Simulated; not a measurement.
# Cu2O2, PBE: a self-consistent calculation at fixed positions

Program: an electronic-structure code (development build), plane waves with its own PAW datasets. The cell is a known structure type with other elements put in, at an estimated volume. It was generated, and needn't be a real material.

## Input

Lengths are in Å, energies in eV and positions fractional. Keys for the starting density, mixing and convergence are left out.

```yaml
crystal:
  lattice:
    - [4.18799933, 2.09399966, 2.09399966]
    - [2.09399966, 4.18799933, 2.09399966]
    - [2.09399966, 2.09399966, 4.18799933]
  atoms:
    - { symbol: Cu, position: [0.0, 0.0, 0.0], spin: 1.0 }
    - { symbol: Cu, position: [0.5, 0.5, 0.5], spin: 1.0 }
    - { symbol: O, position: [0.25, 0.25, 0.25] }
    - { symbol: O, position: [0.75, 0.75, 0.75] }
kpoints:
  mp_grid: { grid: [7, 7, 7], shift: [0.0, 0.0, 0.0] }
magnetization:
  spin_polarized: true
scf:
  occupations: { method: fermi_dirac, width: 0.0295 }
hamiltonian:
  pseudopotentials: { kind: paw }
  xc: pbe
basis:
  ecutwfc: 420
```

## Result

- Free energy: -14381.7954 eV per cell, -3595.4489 eV per atom (its zero depends on the PAW datasets)
- Energy extrapolated to zero smearing: -14381.7907 eV per cell
- Valence electrons: 50
- k-points at the start of the run: 44
- Spin: collinear
- Total spin moment of the cell: about 0.5 μB

Electrons near each atom are the smooth valence density's integral over a sphere (radii in Å: Cu 1.40, O 0.95). The spheres may overlap, only waves up to 11 Å⁻¹ are summed, and the values aren't ionic charges. The spin moments are the program's own, from other spheres that don't overlap.

| Atom | Electrons | Spin moment, μB |
|---|---|---|
| Cu 1 | 18.80 | 0.15 |
| Cu 2 | 18.80 | 0.15 |
| O 3 | 5.63 | 0.08 |
| O 4 | 5.63 | 0.08 |

Long-wave Fourier components of the smooth valence density, as its integral over the cell times exp(-iG·r), in electrons:

| h k l | d, Å | Re | Im |
|---|---|---|---|
| 0 1 1 | 2.418 | 18.5 | 0.00 |
| 1 0 1 | 2.418 | 18.5 | 0.00 |
| 1 1 0 | 2.418 | 18.5 | 0.00 |
| 2 2 2 | 2.418 | 18.5 | 0.00 |
| 1 2 1 | 2.094 | 30.0 | 0.00 |
| 2 1 1 | 2.094 | 30.0 | 0.00 |
| 1 1 2 | 2.094 | 30.0 | 0.00 |
| 0 1 -1 | 1.481 | 20.5 | 0.00 |
| 1 0 -1 | 1.481 | 20.5 | 0.00 |
| 1 -1 0 | 1.481 | 20.5 | 0.00 |
| 3 3 2 | 1.481 | 20.5 | 0.00 |
| 2 3 3 | 1.481 | 20.5 | 0.00 |
| 3 2 3 | 1.481 | 20.5 | 0.00 |
| 0 0 2 | 1.263 | 11.4 | 0.00 |

This state isn't known to be the ground state.
